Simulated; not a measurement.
# BrBi2Cl4ErCd, r2SCAN: a self-consistent calculation at fixed positions

Program: an electronic-structure code (development build), plane waves with its own PAW datasets. The cell is a crystal's, with a point defect. It was generated, and needn't be a real material.

## Input

Lengths are in Å, energies in eV and positions fractional. Keys for the starting density, mixing and convergence are left out.

```yaml
crystal:
  lattice:
    - [4.525525, 0.108701, 0.016968]
    - [0.108701, 4.439111, 0.003835]
    - [0.04025, 0.009097, 10.715293]
  atoms:
    - { symbol: Br, position: [0.981457, 0.961041, 0.480361] }
    - { symbol: Bi, position: [0.517528, 0.511972, 0.732365] }
    - { symbol: Bi, position: [0.501443, 0.535226, 0.266957] }
    - { symbol: Cl, position: [0.510699, 0.991635, 0.856027] }
    - { symbol: Cl, position: [0.992055, 0.513525, 0.865425] }
    - { symbol: Cl, position: [0.493541, 0.003654, 0.153089] }
    - { symbol: Cl, position: [0.998363, 0.482403, 0.151484] }
    - { symbol: Er, position: [0.023245, 0.982427, 0.990272] }
    - { symbol: Cd, position: [0.109643, 0.507394, 0.546599] }
kpoints:
  mp_grid: { grid: [4, 4, 2], shift: [0.5, 0.5, 0.0] }
magnetization:
  spin_polarized: false
scf:
  occupations: { method: fermi_dirac, width: 0.1057 }
  lower_state_search: standard
hamiltonian:
  pseudopotentials: { kind: paw }
  xc: r2scan
total_charge: -1
basis:
  ecutwfc: 500
```

## Result

- Free energy: -52305.8734 eV per cell, -5811.7637 eV per atom (its zero depends on the PAW datasets)
- Energy extrapolated to zero smearing: -52305.6082 eV per cell
- Valence electrons: 108
- k-points at the start of the run: 16
- Spin: not polarised

Electrons near each atom are the smooth valence density's integral over a sphere (radii in Å: Br 1.40, Bi 1.40, Cl 1.28, Er 1.40, Cd 1.40). The spheres may overlap, only waves up to 11 Å⁻¹ are summed, and the values aren't ionic charges.

| Atom | Electrons |
|---|---|
| Br 1 | 6.44 |
| Bi 2 | 13.06 |
| Bi 3 | 12.99 |
| Cl 4 | 6.46 |
| Cl 5 | 6.51 |
| Cl 6 | 6.46 |
| Cl 7 | 6.43 |
| Er 8 | 20.23 |
| Cd 9 | 19.13 |

Long-wave Fourier components of the smooth valence density, as its integral over the cell times exp(-iG·r), in electrons:

| h k l | d, Å | Re | Im |
|---|---|---|---|
| 0 0 1 | 10.715 | 9.08 | 5.45 |
| 0 0 2 | 5.357 | 9.44 | -5.69 |
| 1 0 0 | 4.521 | 13.2 | -10.8 |
| 0 1 0 | 4.435 | -15.9 | 7.05 |
| 1 0 1 | 4.177 | 5.05 | 10.8 |
| 1 0 -1 | 4.155 | 1.94 | 2.84 |
| 0 1 1 | 4.100 | 30.2 | -4.42 |
| 0 1 -1 | 4.096 | 29.7 | 4.16 |
| 0 0 3 | 3.572 | -6.85 | 15.1 |
| 1 0 2 | 3.468 | 41.3 | -14.1 |
| 1 0 -2 | 3.443 | 51.7 | -7.40 |
| 0 1 2 | 3.419 | 22.1 | 11.6 |
| 0 1 -2 | 3.414 | 25.0 | -10.2 |
| 1 1 0 | 3.246 | 9.25 | 6.25 |

This state isn't known to be the ground state.
